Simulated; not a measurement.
# Ba4Bi2, r2SCAN: a self-consistent calculation at fixed positions

Program: an electronic-structure code (development build), plane waves with its own PAW datasets. The cell is a known structure type with other elements put in, at an estimated volume. It was generated, and needn't be a real material.

## Input

Lengths are in Å, energies in eV and positions fractional. Keys for the starting density, mixing and convergence are left out.

```yaml
crystal:
  lattice:
    - [0.0, 5.301605, 0.0]
    - [5.301605, 0.0, 0.0]
    - [2.650802, 2.650802, -9.354528]
  atoms:
    - { symbol: Ba, position: [0.5, 0.0, 0.0] }
    - { symbol: Ba, position: [0.0, 0.5, 0.0] }
    - { symbol: Ba, position: [0.329, 0.329, 0.342] }
    - { symbol: Ba, position: [0.671, 0.671, 0.658] }
    - { symbol: Bi, position: [0.138, 0.138, 0.724] }
    - { symbol: Bi, position: [0.862, 0.862, 0.276] }
kpoints:
  mp_grid: { grid: [4, 4, 2], shift: [0.5, 0.5, 0.0] }
magnetization:
  spin_polarized: false
scf:
  occupations: { method: fermi_dirac, width: 0.0161 }
  lower_state_search: "off"
hamiltonian:
  pseudopotentials: { kind: paw }
  xc: r2scan
basis:
  ecutwfc: 500
```

## Result

- Free energy: -48685.8118 eV per cell, -8114.3020 eV per atom (its zero depends on the PAW datasets)
- Energy extrapolated to zero smearing: -48685.8112 eV per cell
- Valence electrons: 70
- k-points at the start of the run: 12
- Spin: not polarised

Electrons near each atom are the smooth valence density's integral over a sphere (radii in Å: Ba 1.40, Bi 1.40). The spheres may overlap, only waves up to 11 Å⁻¹ are summed, and the values aren't ionic charges.

| Atom | Electrons |
|---|---|
| Ba 1 | 7.40 |
| Ba 2 | 7.40 |
| Ba 3 | 7.33 |
| Ba 4 | 7.33 |
| Bi 5 | 12.98 |
| Bi 6 | 12.98 |

Long-wave Fourier components of the smooth valence density, as its integral over the cell times exp(-iG·r), in electrons:

| h k l | d, Å | Re | Im |
|---|---|---|---|
| 0 0 1 | 9.354 | 3.44 | 0.00 |
| 0 1 1 | 5.101 | 9.19 | 0.00 |
| 1 0 1 | 5.101 | 9.19 | 0.00 |
| 0 1 0 | 5.101 | 9.18 | 0.00 |
| 1 0 0 | 5.101 | 9.18 | 0.00 |
| 0 0 2 | 4.677 | -14.4 | 0.00 |
| 0 1 2 | 4.039 | -7.69 | 0.00 |
| 0 1 -1 | 4.039 | -7.70 | 0.00 |
| 1 0 2 | 4.039 | -7.69 | 0.00 |
| 1 0 -1 | 4.039 | -7.70 | 0.00 |
| 1 1 1 | 3.749 | 19.8 | 0.00 |
| 1 -1 0 | 3.749 | 19.8 | 0.00 |
| 1 1 0 | 3.480 | -16.2 | 0.00 |
| 1 1 2 | 3.480 | -16.2 | 0.00 |

This state isn't known to be the ground state.
